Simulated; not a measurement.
# Se8Cu2K2Ce4, r2SCAN: a self-consistent calculation at fixed positions

Program: an electronic-structure code (development build), plane waves with its own PAW datasets. The cell is a known structure type with other elements put in, at an estimated volume. It was generated, and needn't be a real material.

## Input

Lengths are in Å, energies in eV and positions fractional. Keys for the starting density, mixing and convergence are left out.

```yaml
crystal:
  lattice:
    - [4.16487451, 0.0, 0.0]
    - [2.08243776, -7.04982668, 0.0]
    - [0.0, 0.0, -14.51193638]
  atoms:
    - { symbol: Se, position: [0.4366, 0.1268, 0.75] }
    - { symbol: Se, position: [0.5634, 0.8732, 0.25] }
    - { symbol: Cu, position: [0.8391, 0.3218, 0.75] }
    - { symbol: Cu, position: [0.1609, 0.6782, 0.25] }
    - { symbol: K, position: [0.1129, 0.7742, 0.75] }
    - { symbol: K, position: [0.8871, 0.2258, 0.25] }
    - { symbol: Se, position: [0.73383, 0.53234, 0.8893] }
    - { symbol: Se, position: [0.26617, 0.46766, 0.3893] }
    - { symbol: Se, position: [0.26617, 0.46766, 0.1107] }
    - { symbol: Se, position: [0.73383, 0.53234, 0.6107] }
    - { symbol: Se, position: [0.0, 0.0, 0.0] }
    - { symbol: Se, position: [0.0, 0.0, 0.5] }
    - { symbol: Ce, position: [0.63439, 0.73122, 0.06445] }
    - { symbol: Ce, position: [0.36561, 0.26878, 0.56445] }
    - { symbol: Ce, position: [0.36561, 0.26878, 0.93555] }
    - { symbol: Ce, position: [0.63439, 0.73122, 0.43555] }
kpoints:
  mp_grid: { grid: [5, 3, 2], shift: [0.5, 0.0, 0.0] }
magnetization:
  spin_polarized: false
scf:
  occupations: { method: fermi_dirac }
  lower_state_search: standard
hamiltonian:
  pseudopotentials: { kind: paw }
  xc: r2scan
basis:
  ecutwfc: 500
```

## Result

- Free energy: -86557.8113 eV per cell, -5409.8632 eV per atom (its zero depends on the PAW datasets)
- Energy extrapolated to zero smearing: -86557.3063 eV per cell
- Valence electrons: 232
- k-points at the start of the run: 16
- Spin: not polarised

Electrons near each atom are the smooth valence density's integral over a sphere (radii in Å: Se 1.40, Cu 1.40, K 1.40, Ce 1.40). The spheres may overlap, only waves up to 11 Å⁻¹ are summed, and the values aren't ionic charges.

| Atom | Electrons |
|---|---|
| Se 1 | 15.21 |
| Se 2 | 15.21 |
| Cu 3 | 18.54 |
| Cu 4 | 18.54 |
| K 5 | 7.81 |
| K 6 | 7.81 |
| Se 7 | 15.22 |
| Se 8 | 15.22 |
| Se 9 | 15.22 |
| Se 10 | 15.22 |
| Se 11 | 15.16 |
| Se 12 | 15.16 |
| Ce 13 | 9.30 |
| Ce 14 | 9.30 |
| Ce 15 | 9.30 |
| Ce 16 | 9.30 |

Long-wave Fourier components of the smooth valence density, as its integral over the cell times exp(-iG·r), in electrons:

| h k l | d, Å | Re | Im |
|---|---|---|---|
| 0 0 2 | 7.256 | -13.9 | 0.00 |
| 0 1 0 | 7.050 | -25.5 | 0.00 |
| 0 1 1 | 6.341 | 44.8 | 0.00 |
| 0 1 -1 | 6.341 | -44.8 | 0.00 |
| 0 1 2 | 5.056 | 8.79 | 0.00 |
| 0 1 -2 | 5.056 | 8.79 | 0.00 |
| 1 0 0 | 3.994 | 5.85 | 0.00 |
| 1 1 0 | 3.994 | 5.85 | 0.00 |
| 0 1 3 | 3.989 | -19.3 | 0.00 |
| 0 1 -3 | 3.989 | 19.3 | 0.00 |
| 1 1 1 | 3.851 | 33.9 | 0.00 |
| 1 1 -1 | 3.851 | -33.9 | 0.00 |
| 1 0 1 | 3.851 | -33.9 | 0.00 |
| 1 0 -1 | 3.851 | 33.9 | 0.00 |

This state isn't known to be the ground state.
